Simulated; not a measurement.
# Ni4Sb4Se4, r2SCAN: a self-consistent calculation at fixed positions

Program: an electronic-structure code (development build), plane waves with its own PAW datasets. The cell is strained, with displaced atoms. It was generated, and needn't be a real material.

## Input

Lengths are in Å, energies in eV and positions fractional. Keys for the starting density, mixing and convergence are left out.

```yaml
crystal:
  lattice:
    - [6.104875, -0.048495, -0.000981]
    - [-0.048495, 6.130013, -0.019707]
    - [-0.000981, -0.019707, 6.100546]
  atoms:
    - { symbol: Ni, position: [0.017934, 0.001937, 0.989648] }
    - { symbol: Ni, position: [0.506762, 0.036438, 0.503608] }
    - { symbol: Ni, position: [0.487445, 0.515038, 0.016282] }
    - { symbol: Ni, position: [0.009899, 0.493512, 0.507918] }
    - { symbol: Sb, position: [0.617439, 0.607233, 0.636892] }
    - { symbol: Sb, position: [0.892034, 0.36818, 0.132536] }
    - { symbol: Sb, position: [0.100459, 0.87539, 0.370399] }
    - { symbol: Sb, position: [0.37475, 0.119456, 0.86948] }
    - { symbol: Se, position: [0.363225, 0.381992, 0.389677] }
    - { symbol: Se, position: [0.106915, 0.589688, 0.851283] }
    - { symbol: Se, position: [0.883357, 0.108672, 0.603628] }
    - { symbol: Se, position: [0.613312, 0.882783, 0.130249] }
kpoints:
  mp_grid: { grid: [3, 3, 3], shift: [0.5, 0.5, 0.5] }
magnetization:
  spin_polarized: false
scf:
  occupations: { method: fermi_dirac, width: 0.0116 }
  lower_state_search: "off"
hamiltonian:
  pseudopotentials: { kind: paw }
  xc: r2scan
basis:
  ecutwfc: 500
```

## Result

- Free energy: -71292.5793 eV per cell, -5941.0483 eV per atom (its zero depends on the PAW datasets)
- Energy extrapolated to zero smearing: -71292.5765 eV per cell
- Valence electrons: 196
- k-points at the start of the run: 14
- Spin: not polarised

Electrons near each atom are the smooth valence density's integral over a sphere (radii in Å: Ni 1.38, Sb 1.40, Se 1.40). The spheres may overlap, only waves up to 11 Å⁻¹ are summed, and the values aren't ionic charges.

| Atom | Electrons |
|---|---|
| Ni 1 | 17.77 |
| Ni 2 | 17.77 |
| Ni 3 | 17.68 |
| Ni 4 | 18.02 |
| Sb 5 | 13.10 |
| Sb 6 | 13.17 |
| Sb 7 | 13.19 |
| Sb 8 | 13.19 |
| Se 9 | 15.21 |
| Se 10 | 15.22 |
| Se 11 | 15.25 |
| Se 12 | 15.09 |

Long-wave Fourier components of the smooth valence density, as the integral over the cell of the density times exp(-iG·r), in electrons:

| h k l | d, Å | Re | Im |
|---|---|---|---|
| 0 1 0 | 6.129 | -1.50 | -5.68 |
| 1 0 0 | 6.104 | 3.37 | -4.33 |
| 0 0 1 | 6.101 | -3.97 | 1.46 |
| 1 -1 0 | 4.360 | 1.92 | 7.17 |
| 0 1 -1 | 4.338 | 0.30 | 10.3 |
| 1 0 -1 | 4.316 | -3.81 | -6.61 |
| 1 0 1 | 4.314 | -0.48 | 2.47 |
| 0 1 1 | 4.310 | 1.01 | 5.73 |
| 1 1 0 | 4.291 | -3.31 | 6.91 |
| 1 -1 1 | 3.554 | 28.2 | -1.02 |
| 1 -1 -1 | 3.540 | 21.4 | 5.07 |
| 1 1 -1 | 3.518 | 23.6 | -9.60 |
| 1 1 1 | 3.502 | 22.4 | -12.4 |
| 0 2 0 | 3.065 | 64.3 | -6.55 |

This state isn't known to be the ground state. Spin polarisation was switched off, and a magnetic state may lie much lower.
